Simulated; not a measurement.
# BaF8B2, r2SCAN: a self-consistent calculation at fixed positions

Program: an electronic-structure code (development build), plane waves with its own PAW datasets. The cell is disordered. It was generated, and needn't be a real material.

## Input

Lengths are in Å, energies in eV and positions fractional. Keys for the starting density, mixing and convergence are left out.

```yaml
crystal:
  lattice:
    - [5.526612, -0.108499, -0.340273]
    - [1.120286, 5.171468, 0.206716]
    - [-1.400385, -0.495865, 5.107068]
  atoms:
    - { symbol: Ba, position: [0.167362, 0.090466, 0.230288] }
    - { symbol: F, position: [0.638152, 0.036087, 0.712589] }
    - { symbol: F, position: [0.973156, 0.59737, 0.963896] }
    - { symbol: F, position: [0.591701, 0.442395, 0.27828] }
    - { symbol: F, position: [0.962525, 0.816197, 0.707311] }
    - { symbol: F, position: [0.743578, 0.923103, 0.387311] }
    - { symbol: F, position: [0.983426, 0.474112, 0.619409] }
    - { symbol: F, position: [0.371662, 0.249943, 0.815692] }
    - { symbol: F, position: [0.89312, 0.165632, 0.645286] }
    - { symbol: B, position: [0.313903, 0.645758, 0.654702] }
    - { symbol: B, position: [0.627344, 0.807881, 0.992922] }
kpoints:
  mp_grid: { grid: [4, 4, 4], shift: [0.5, 0.0, 0.0] }
magnetization:
  spin_polarized: false
scf:
  occupations: { method: fermi_dirac }
  lower_state_search: "off"
hamiltonian:
  pseudopotentials: { kind: paw }
  xc: r2scan
basis:
  ecutwfc: 500
```

## Result

- Free energy: -12734.0374 eV per cell, -1157.6398 eV per atom (its zero depends on the PAW datasets)
- Energy extrapolated to zero smearing: -12733.9293 eV per cell
- Valence electrons: 72
- k-points at the start of the run: 32
- Spin: not polarised

Electrons near each atom are the smooth valence density's integral over a sphere (radii in Å: Ba 1.40, F 0.96, B 1.15). The spheres may overlap, only waves up to 11 Å⁻¹ are summed, and the values aren't ionic charges.

| Atom | Electrons |
|---|---|
| Ba 1 | 7.24 |
| F 2 | 6.59 |
| F 3 | 6.63 |
| F 4 | 6.56 |
| F 5 | 6.61 |
| F 6 | 6.61 |
| F 7 | 6.54 |
| F 8 | 6.58 |
| F 9 | 6.55 |
| B 10 | 1.85 |
| B 11 | 1.85 |

Long-wave Fourier components of the smooth valence density, as its integral over the cell times exp(-iG·r), in electrons:

| h k l | d, Å | Re | Im |
|---|---|---|---|
| 0 1 0 | 5.192 | 4.87 | -4.30 |
| 1 0 0 | 5.176 | 10.5 | 11.5 |
| 0 0 1 | 5.032 | -7.27 | 13.9 |
| 1 0 -1 | 4.332 | -1.62 | -18.3 |
| 1 1 0 | 4.010 | -8.94 | 12.8 |
| 0 1 -1 | 3.712 | -7.50 | -0.51 |
| 1 1 -1 | 3.672 | 8.14 | 7.69 |
| 0 1 1 | 3.523 | -3.94 | 5.13 |
| 1 -1 0 | 3.397 | 1.93 | -2.43 |
| 1 0 1 | 3.157 | -3.27 | 0.67 |
| 1 -1 -1 | 3.063 | 3.88 | -0.28 |
| 1 1 1 | 2.782 | -17.0 | -8.63 |
| 2 0 -1 | 2.656 | 17.5 | -10.4 |
| 1 -1 1 | 2.620 | -1.27 | -19.5 |

This state isn't known to be the ground state.
